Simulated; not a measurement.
# NiTiSn, a composed functional: a self-consistent calculation at fixed positions

Program: an electronic-structure code (development build), plane waves with its own PAW datasets. The cell matches entry 1540336 of the Crystallography Open Database, at 1.032 times its volume per atom.

## Input

Lengths are in Å, energies in eV and positions fractional. Keys for the starting density, mixing and convergence are left out.

```yaml
crystal:
  lattice:
    - [0.0, 2.99946, 2.99946]
    - [2.99946, 0.0, 2.99946]
    - [2.99946, 2.99946, 0.0]
  atoms:
    - { symbol: Ni, position: [0.0, 0.0, 0.0] }
    - { symbol: Ti, position: [0.25, 0.25, 0.25] }
    - { symbol: Sn, position: [0.5, 0.5, 0.5] }
kpoints:
  mp_grid: { grid: [5, 5, 5], shift: [0.0, 0.0, 0.0] }
magnetization:
  spin_polarized: false
scf:
  occupations: { method: fermi_dirac }
  lower_state_search: "off"
hamiltonian:
  pseudopotentials: { kind: paw }
  xc: { exchange: pbe, correlation: lda }
basis:
  ecutwfc: 420
```

## Result

- Free energy: -14473.3774 eV per cell, -4824.4591 eV per atom (its zero depends on the PAW datasets)
- Energy extrapolated to zero smearing: -14473.3421 eV per cell
- Valence electrons: 44
- k-points at the start of the run: 10
- Spin: not polarised

Electrons near each atom are the smooth valence density's integral over a sphere (radii in Å: Ni 1.38, Ti 1.40, Sn 1.40). The spheres may overlap, only waves up to 11 Å⁻¹ are summed, and the values aren't ionic charges.

| Atom | Electrons |
|---|---|
| Ni 1 | 17.63 |
| Ti 2 | 11.24 |
| Sn 3 | 12.59 |

Long-wave Fourier components of the smooth valence density, as its integral over the cell times exp(-iG·r), in electrons:

| h k l | d, Å | Re | Im |
|---|---|---|---|
| 0 1 0 | 3.463 | 5.35 | -8.11 |
| 1 0 0 | 3.463 | 5.35 | -8.11 |
| 1 1 1 | 3.463 | 5.35 | 8.11 |
| 0 0 1 | 3.463 | 5.35 | -8.11 |
| 0 1 1 | 2.999 | 14.5 | 0.00 |
| 1 0 1 | 2.999 | 14.5 | 0.00 |
| 1 1 0 | 2.999 | 14.5 | 0.00 |
| 1 1 2 | 2.121 | 21.9 | 0.00 |
| 1 2 1 | 2.121 | 21.9 | 0.00 |
| 1 -1 0 | 2.121 | 21.9 | 0.00 |
| 2 1 1 | 2.121 | 21.9 | 0.00 |
| 0 1 -1 | 2.121 | 21.9 | 0.00 |
| 1 0 -1 | 2.121 | 21.9 | 0.00 |
| 2 2 1 | 1.809 | 5.10 | -4.18 |

This state isn't known to be the ground state.
